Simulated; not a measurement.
# YbTl, r2SCAN: a self-consistent calculation at fixed positions

Program: an electronic-structure code (development build), plane waves with its own PAW datasets. The cell matches entry 1527557 of the Crystallography Open Database, at 1.024 times its volume per atom.

## Input

Lengths are in Å, energies in eV and positions fractional. Keys for the starting density, mixing and convergence are left out.

```yaml
crystal:
  lattice:
    - [3.856659, 0.0, 0.0]
    - [0.0, 3.856659, 0.0]
    - [0.0, 0.0, 3.856659]
  atoms:
    - { symbol: Yb, position: [0.5, 0.5, 0.5] }
    - { symbol: Tl, position: [0.0, 0.0, 0.0] }
kpoints:
  mp_grid: { grid: [5, 5, 5], shift: [0.0, 0.0, 0.0] }
magnetization:
  spin_polarized: false
scf:
  occupations: { method: fermi_dirac }
  lower_state_search: standard
hamiltonian:
  pseudopotentials: { kind: paw }
  xc: r2scan
basis:
  ecutwfc: 500
```

## Result

- Free energy: -25265.4323 eV per cell, -12632.7161 eV per atom (its zero depends on the PAW datasets)
- Energy extrapolated to zero smearing: -25265.3782 eV per cell
- Valence electrons: 37
- k-points at the start of the run: 10
- Spin: not polarised

Electrons near each atom are the smooth valence density's integral over a sphere (radii in Å: Yb 1.40, Tl 1.40). The spheres may overlap, only waves up to 11 Å⁻¹ are summed, and the values aren't ionic charges.

| Atom | Electrons |
|---|---|
| Yb 1 | 21.98 |
| Tl 2 | 11.37 |

Long-wave Fourier components of the smooth valence density, as its integral over the cell times exp(-iG·r), in electrons:

| h k l | d, Å | Re | Im |
|---|---|---|---|
| 0 0 1 | 3.857 | -9.88 | 0.00 |
| 0 1 0 | 3.857 | -9.88 | 0.00 |
| 1 0 0 | 3.857 | -9.88 | 0.00 |
| 0 1 1 | 2.727 | 21.7 | 0.00 |
| 0 1 -1 | 2.727 | 21.7 | 0.00 |
| 1 0 1 | 2.727 | 21.7 | 0.00 |
| 1 0 -1 | 2.727 | 21.7 | 0.00 |
| 1 1 0 | 2.727 | 21.7 | 0.00 |
| 1 -1 0 | 2.727 | 21.7 | 0.00 |
| 1 1 1 | 2.227 | -8.82 | 0.00 |
| 1 1 -1 | 2.227 | -8.82 | 0.00 |
| 1 -1 1 | 2.227 | -8.82 | 0.00 |
| 1 -1 -1 | 2.227 | -8.82 | 0.00 |
| 0 0 2 | 1.928 | 15.0 | 0.00 |

This state isn't known to be the ground state.
